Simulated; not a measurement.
# F16, a composed functional: a self-consistent calculation at fixed positions

Program: an electronic-structure code (development build), plane waves with its own PAW datasets. The cell is a known structure type with other elements put in, then strained and with its atoms displaced. It was generated, and needn't be a real material.

## Input

Lengths are in Å, energies in eV and positions fractional. Keys for the starting density, mixing and convergence are left out.

```yaml
crystal:
  lattice:
    - [7.697592, 0.033606, 0.017455]
    - [0.023204, 5.416774, -0.021203]
    - [0.008945, -0.015737, 4.069675]
  atoms:
    - { symbol: F, position: [0.170901, 0.25355, 0.388884] }
    - { symbol: F, position: [0.346616, 0.755084, 0.896164] }
    - { symbol: F, position: [0.666838, 0.243769, 0.10504] }
    - { symbol: F, position: [0.847182, 0.75493, 0.623172] }
    - { symbol: F, position: [0.052078, 0.257186, 0.091215] }
    - { symbol: F, position: [0.461251, 0.745492, 0.599684] }
    - { symbol: F, position: [0.534241, 0.269743, 0.416793] }
    - { symbol: F, position: [0.949984, 0.7482, 0.896492] }
    - { symbol: F, position: [0.150992, 0.529034, 0.359895] }
    - { symbol: F, position: [0.346413, 0.461841, 0.867831] }
    - { symbol: F, position: [0.64982, 0.975637, 0.108575] }
    - { symbol: F, position: [0.839584, 0.024476, 0.626858] }
    - { symbol: F, position: [0.853814, 0.470504, 0.627041] }
    - { symbol: F, position: [0.661277, 0.546314, 0.139653] }
    - { symbol: F, position: [0.346074, 0.034829, 0.86858] }
    - { symbol: F, position: [0.150792, 0.952827, 0.365905] }
kpoints:
  mp_grid: { grid: [3, 4, 5], shift: [0.0, 0.0, 0.0] }
magnetization:
  spin_polarized: false
scf:
  occupations: { method: fermi_dirac }
  lower_state_search: "off"
hamiltonian:
  pseudopotentials: { kind: paw }
  xc:
    exchange: { pbe: { weight: 1.0, kappa: 0.737, mu: 0.2425 } }
    correlation: { pbe: { weight: 1.0, beta: 0.0504 } }
basis:
  ecutwfc: 420
```

## Result

- Free energy: -12918.2808 eV per cell, -807.3925 eV per atom (its zero depends on the PAW datasets)
- Energy extrapolated to zero smearing: -12918.1338 eV per cell
- Valence electrons: 112
- k-points at the start of the run: 31
- Spin: not polarised

Electrons near each atom are the smooth valence density's integral over a sphere (radii in Å: F 0.96). The spheres may overlap, only waves up to 11 Å⁻¹ are summed, and the values aren't ionic charges.

| Atom | Electrons |
|---|---|
| F 1 | 6.58 |
| F 2 | 6.61 |
| F 3 | 6.58 |
| F 4 | 6.84 |
| F 5 | 6.49 |
| F 6 | 6.50 |
| F 7 | 6.43 |
| F 8 | 6.67 |
| F 9 | 6.58 |
| F 10 | 6.53 |
| F 11 | 6.61 |
| F 12 | 6.65 |
| F 13 | 6.59 |
| F 14 | 6.51 |
| F 15 | 6.56 |
| F 16 | 6.53 |

Long-wave Fourier components of the smooth valence density, as its integral over the cell times exp(-iG·r), in electrons:

| h k l | d, Å | Re | Im |
|---|---|---|---|
| 1 0 0 | 7.697 | -0.18 | -0.20 |
| 0 1 0 | 5.417 | -0.81 | 0.63 |
| 1 1 0 | 4.448 | -2.07 | 1.29 |
| 1 -1 0 | 4.412 | 1.01 | -0.26 |
| 0 0 1 | 4.070 | 0.71 | 1.01 |
| 2 0 0 | 3.849 | -6.50 | 0.99 |
| 1 0 1 | 3.604 | -10.2 | -0.13 |
| 1 0 -1 | 3.591 | -7.38 | 0.99 |
| 0 1 -1 | 3.266 | 20.2 | -1.49 |
| 0 1 1 | 3.241 | -17.2 | 1.26 |
| 2 1 0 | 3.150 | -22.3 | 1.40 |
| 2 -1 0 | 3.125 | 19.5 | -1.58 |
| 1 1 -1 | 3.008 | 2.89 | 0.08 |
| 1 -1 1 | 3.005 | -4.90 | 1.87 |

This state isn't known to be the ground state.
